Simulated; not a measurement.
# Co2Sb2Au3Lu3, PBE: a self-consistent calculation at fixed positions

Program: an electronic-structure code (development build), plane waves with its own PAW datasets. The cell is a stack of two films. It was generated, and needn't be a real material.

## Input

Lengths are in Å, energies in eV and positions fractional. Keys for the starting density, mixing and convergence are left out.

```yaml
crystal:
  lattice:
    - [3.808532, 0.016769, 0.053007]
    - [-0.023079, -5.245414, 0.023288]
    - [0.153727, -0.049073, 11.025855]
  atoms:
    - { symbol: Co, position: [0.261797, 0.938598, 0.158848] }
    - { symbol: Co, position: [0.262614, 0.406458, 0.180179] }
    - { symbol: Sb, position: [0.794899, 0.151447, 0.277024] }
    - { symbol: Sb, position: [0.787546, 0.645189, 0.059972] }
    - { symbol: Au, position: [0.051324, 0.348542, 0.429773] }
    - { symbol: Au, position: [0.032314, 0.828744, 0.656755] }
    - { symbol: Au, position: [0.998284, 0.381967, 0.866142] }
    - { symbol: Lu, position: [0.535147, 0.862008, 0.446247] }
    - { symbol: Lu, position: [0.513874, 0.38631, 0.67896] }
    - { symbol: Lu, position: [0.502518, 0.869434, 0.879994] }
kpoints:
  mp_grid: { grid: [5, 4, 2], shift: [0.5, 0.5, 0.0] }
magnetization:
  spin_polarized: false
scf:
  occupations: { method: gaussian, width: 0.0286 }
  lower_state_search: "off"
hamiltonian:
  pseudopotentials: { kind: paw }
  xc: pbe
basis:
  ecutwfc: 420
```

## Result

- Free energy: -106865.7563 eV per cell, -10686.5756 eV per atom (its zero depends on the PAW datasets)
- Energy extrapolated to zero smearing: -106865.7540 eV per cell
- Valence electrons: 196
- k-points at the start of the run: 20
- Spin: not polarised

Electrons near each atom are the smooth valence density's integral over a sphere (radii in Å: Co 1.39, Sb 1.40, Au 1.40, Lu 1.40). The spheres may overlap, only waves up to 11 Å⁻¹ are summed, and the values aren't ionic charges.

| Atom | Electrons |
|---|---|
| Co 1 | 16.64 |
| Co 2 | 16.68 |
| Sb 3 | 13.80 |
| Sb 4 | 13.40 |
| Au 5 | 18.10 |
| Au 6 | 17.85 |
| Au 7 | 17.92 |
| Lu 8 | 22.88 |
| Lu 9 | 22.82 |
| Lu 10 | 22.91 |

Long-wave Fourier components of the smooth valence density, as its integral over the cell times exp(-iG·r), in electrons:

| h k l | d, Å | Re | Im |
|---|---|---|---|
| 0 0 1 | 11.022 | -3.09 | 2.99 |
| 0 0 2 | 5.511 | -12.0 | 1.82 |
| 0 1 0 | 5.245 | -0.10 | 5.28 |
| 0 1 1 | 4.753 | -15.4 | -3.32 |
| 0 1 -1 | 4.720 | 5.83 | 20.7 |
| 0 1 2 | 3.817 | 8.58 | 39.6 |
| 1 0 0 | 3.807 | -13.2 | -8.40 |
| 0 1 -2 | 3.782 | 1.18 | 12.9 |
| 0 0 3 | 3.674 | -22.3 | -7.50 |
| 1 0 1 | 3.630 | -8.08 | -14.6 |
| 1 0 -1 | 3.568 | 13.1 | 5.39 |
| 1 0 2 | 3.174 | -21.6 | 8.78 |
| 1 -1 0 | 3.094 | -14.3 | 22.6 |
| 1 0 -2 | 3.092 | 17.3 | 15.9 |

This state isn't known to be the ground state.
